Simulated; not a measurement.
# Si4Zr2, r2SCAN: a self-consistent calculation at fixed positions

Program: an electronic-structure code (development build), plane waves with its own PAW datasets. The cell is a known structure type with other elements put in, then strained and with its atoms displaced. It was generated, and needn't be a real material.

## Input

Lengths are in Å, energies in eV and positions fractional. Keys for the starting density, mixing and convergence are left out.

```yaml
crystal:
  lattice:
    - [3.757834, 0.002164, -0.014592]
    - [1.874641, -7.353354, 0.073413]
    - [0.014481, 0.040536, -3.717133]
  atoms:
    - { symbol: Si, position: [0.820029, 0.471387, 0.807242] }
    - { symbol: Si, position: [0.321663, 0.461484, 0.291313] }
    - { symbol: Zr, position: [0.150639, 0.801189, 0.744393] }
    - { symbol: Zr, position: [0.973852, 0.231871, 0.194856] }
    - { symbol: Si, position: [0.545358, 0.115229, 0.752579] }
    - { symbol: Si, position: [0.597988, 0.884778, 0.152005] }
kpoints:
  mp_grid: { grid: [5, 3, 5], shift: [0.5, 0.5, 0.5] }
magnetization:
  spin_polarized: false
scf:
  occupations: { method: gaussian, width: 0.1389 }
  lower_state_search: "off"
hamiltonian:
  pseudopotentials: { kind: paw }
  xc: r2scan
basis:
  ecutwfc: 500
```

## Result

- Free energy: -10947.4675 eV per cell, -1824.5779 eV per atom (its zero depends on the PAW datasets)
- Energy extrapolated to zero smearing: -10947.4585 eV per cell
- Valence electrons: 40
- k-points at the start of the run: 38
- Spin: not polarised

Electrons near each atom are the smooth valence density's integral over a sphere (radii in Å: Si 1.40, Zr 1.40). The spheres may overlap, only waves up to 11 Å⁻¹ are summed, and the values aren't ionic charges.

| Atom | Electrons |
|---|---|
| Si 1 | 3.57 |
| Si 2 | 3.52 |
| Zr 3 | 10.14 |
| Zr 4 | 10.54 |
| Si 5 | 3.59 |
| Si 6 | 3.67 |

Long-wave Fourier components of the smooth valence density, as its integral over the cell times exp(-iG·r), in electrons:

| h k l | d, Å | Re | Im |
|---|---|---|---|
| 0 1 0 | 7.353 | 3.00 | -1.85 |
| 0 0 1 | 3.716 | 3.63 | 0.60 |
| 0 2 0 | 3.677 | -9.56 | 4.22 |
| 1 0 0 | 3.642 | 8.47 | -3.18 |
| 1 1 0 | 3.640 | 6.20 | -3.63 |
| 0 1 -1 | 3.346 | 11.7 | -3.67 |
| 0 1 1 | 3.288 | -10.1 | -0.30 |
| 1 -1 0 | 2.984 | -4.91 | 1.72 |
| 1 2 0 | 2.981 | -5.80 | 3.93 |
| 0 2 -1 | 2.643 | 1.28 | -0.61 |
| 1 0 1 | 2.618 | 5.13 | -0.38 |
| 1 1 1 | 2.603 | -5.55 | 1.17 |
| 1 1 -1 | 2.598 | 5.14 | -5.36 |
| 0 2 1 | 2.586 | -4.05 | 0.68 |

This state isn't known to be the ground state.
